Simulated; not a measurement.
# Au4Se8Na4, r2SCAN: a self-consistent calculation at fixed positions

Program: an electronic-structure code (development build), plane waves with its own PAW datasets. The cell is a slab in vacuum. It was generated, and needn't be a real material.

## Input

Lengths are in Å, energies in eV and positions fractional. Keys for the starting density, mixing and convergence are left out.

```yaml
crystal:
  lattice:
    - [7.087506, 0.0, 0.0]
    - [-1.86348, -6.505432, 0.0]
    - [0.0, 0.0, 23.59370917]
  atoms:
    - { symbol: Au, position: [0.24927, 0.995233, 0.55057004] }
    - { symbol: Au, position: [0.798969, 0.479466, 0.38364439] }
    - { symbol: Au, position: [0.783483, 0.996045, 0.45207017] }
    - { symbol: Au, position: [0.234046, 0.445682, 0.63107886] }
    - { symbol: Se, position: [0.412021, 0.198864, 0.6137154] }
    - { symbol: Se, position: [0.632175, 0.232112, 0.42784244] }
    - { symbol: Se, position: [0.565295, 0.736701, 0.39904384] }
    - { symbol: Se, position: [0.415882, 0.699932, 0.57472233] }
    - { symbol: Na, position: [0.304211, 0.447053, 0.44974194] }
    - { symbol: Na, position: [0.766688, 0.975822, 0.6277639] }
    - { symbol: Na, position: [0.742879, 0.474844, 0.57126516] }
    - { symbol: Na, position: [0.290933, 0.996205, 0.388927] }
    - { symbol: Se, position: [0.992153, 0.164501, 0.53064399] }
    - { symbol: Se, position: [0.993038, 0.299293, 0.36026552] }
    - { symbol: Se, position: [0.023366, 0.745154, 0.47375274] }
    - { symbol: Se, position: [0.999083, 0.651916, 0.63973448] }
kpoints:
  mp_grid: { grid: [3, 3, 1], shift: [0.5, 0.0, 0.0] }
magnetization:
  spin_polarized: false
scf:
  occupations: { method: fermi_dirac, width: 0.0438 }
  lower_state_search: "off"
hamiltonian:
  pseudopotentials: { kind: paw }
  xc: r2scan
efield:
  axis: 3
  dipole_correction: true
basis:
  ecutwfc: 500
```

## Result

- Free energy: -102433.6371 eV per cell, -6402.1023 eV per atom (its zero depends on the PAW datasets)
- Energy extrapolated to zero smearing: -102433.6361 eV per cell
- Valence electrons: 240
- k-points at the start of the run: 5
- Spin: not polarised

Electrons near each atom are the smooth valence density's integral over a sphere (radii in Å: Au 1.40, Se 1.40, Na 1.40). The spheres may overlap, only waves up to 11 Å⁻¹ are summed, and the values aren't ionic charges.

| Atom | Electrons |
|---|---|
| Au 1 | 18.15 |
| Au 2 | 18.43 |
| Au 3 | 18.15 |
| Au 4 | 18.03 |
| Se 5 | 15.55 |
| Se 6 | 15.96 |
| Se 7 | 15.16 |
| Se 8 | 15.13 |
| Na 9 | 8.30 |
| Na 10 | 8.17 |
| Na 11 | 8.38 |
| Na 12 | 8.24 |
| Se 13 | 15.13 |
| Se 14 | 15.32 |
| Se 15 | 14.93 |
| Se 16 | 15.02 |

Long-wave Fourier components of the smooth valence density, as the integral over the cell of the density times exp(-iG·r), in electrons:

| h k l | d, Å | Re | Im |
|---|---|---|---|
| 0 0 1 | 23.594 | -197 | 4.98 |
| 0 0 2 | 11.797 | 93.1 | -4.02 |
| 0 0 3 | 7.865 | 14.4 | -3.44 |
| 1 0 0 | 6.814 | 16.3 | 0.46 |
| 1 0 1 | 6.546 | 21.7 | -2.65 |
| 1 0 -1 | 6.546 | -44.7 | 0.67 |
| 0 1 0 | 6.505 | -4.06 | -9.09 |
| 0 1 1 | 6.271 | -12.9 | 4.26 |
| 0 1 -1 | 6.271 | 3.78 | 7.09 |
| 1 0 2 | 5.900 | -48.4 | 3.75 |
| 1 0 -2 | 5.900 | 54.4 | -0.41 |
| 0 0 4 | 5.898 | -74.8 | 12.0 |
| 0 1 2 | 5.697 | 32.4 | 2.83 |
| 0 1 -2 | 5.697 | 14.6 | 1.39 |

This state isn't known to be the ground state.
